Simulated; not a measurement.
# MgGaNi3, a composed functional: a self-consistent calculation at fixed positions

Program: an electronic-structure code (development build), plane waves with its own PAW datasets. The cell is a known structure type with other elements put in, at an estimated volume. It was generated, and needn't be a real material.

## Input

Lengths are in Å, energies in eV and positions fractional. Keys for the starting density, mixing and convergence are left out.

```yaml
crystal:
  lattice:
    - [4.095531, 0.0, 0.0]
    - [0.0, 4.095531, 0.0]
    - [0.0, 0.0, 4.095531]
  atoms:
    - { symbol: Mg, position: [0.0, 0.0, 0.0] }
    - { symbol: Ga, position: [0.5, 0.5, 0.5] }
    - { symbol: Ni, position: [0.0, 0.5, 0.5] }
    - { symbol: Ni, position: [0.5, 0.0, 0.5] }
    - { symbol: Ni, position: [0.5, 0.5, 0.0] }
kpoints:
  mp_grid: { grid: [3, 3, 3], shift: [0, 0, 0] }
magnetization:
  spin_polarized: false
scf:
  occupations: { method: fermi_dirac }
hamiltonian:
  pseudopotentials: { kind: paw }
  xc: { exchange: pbesol, correlation: pbesol, exx: { coeff: 0.349 } }
basis:
  ecutwfc: 420
```

## Result

The hybrid ran on the mesh above. Its free energy and density were then corrected to a 5×5×5 mesh, by adding the change that a PBEsol run showed between the two meshes.

- Free energy: -23123.7323 eV per cell, -4624.7465 eV per atom (its zero depends on the PAW datasets)
- Valence electrons: 77
- k-points at the start of the run: 4
- Spin: not polarised

Electrons near each atom are the smooth valence density's integral over a sphere (radii in Å: Mg 1.40, Ga 1.40, Ni 1.38). The spheres may overlap, only waves up to 11 Å⁻¹ are summed, and the values aren't ionic charges.

| Atom | Electrons |
|---|---|
| Mg 1 | 8.79 |
| Ga 2 | 14.01 |
| Ni 3 | 18.03 |
| Ni 4 | 18.03 |
| Ni 5 | 18.03 |

Long-wave Fourier components of the smooth valence density, as its integral over the cell times exp(-iG·r), in electrons:

| h k l | d, Å | Re | Im |
|---|---|---|---|
| 0 0 1 | 4.096 | -17.9 | 0.00 |
| 0 1 0 | 4.096 | -17.9 | 0.00 |
| 1 0 0 | 4.096 | -17.9 | 0.00 |
| 0 1 1 | 2.896 | 2.37 | 0.00 |
| 0 1 -1 | 2.896 | 2.37 | 0.00 |
| 1 0 1 | 2.896 | 2.37 | 0.00 |
| 1 0 -1 | 2.896 | 2.37 | 0.00 |
| 1 1 0 | 2.896 | 2.37 | 0.00 |
| 1 -1 0 | 2.896 | 2.37 | 0.00 |
| 1 1 1 | 2.365 | 34.3 | 0.00 |
| 1 1 -1 | 2.365 | 34.3 | 0.00 |
| 1 -1 1 | 2.365 | 34.3 | 0.00 |
| 1 -1 -1 | 2.365 | 34.3 | 0.00 |
| 0 0 2 | 2.048 | 45.2 | 0.00 |

This state isn't known to be the ground state.
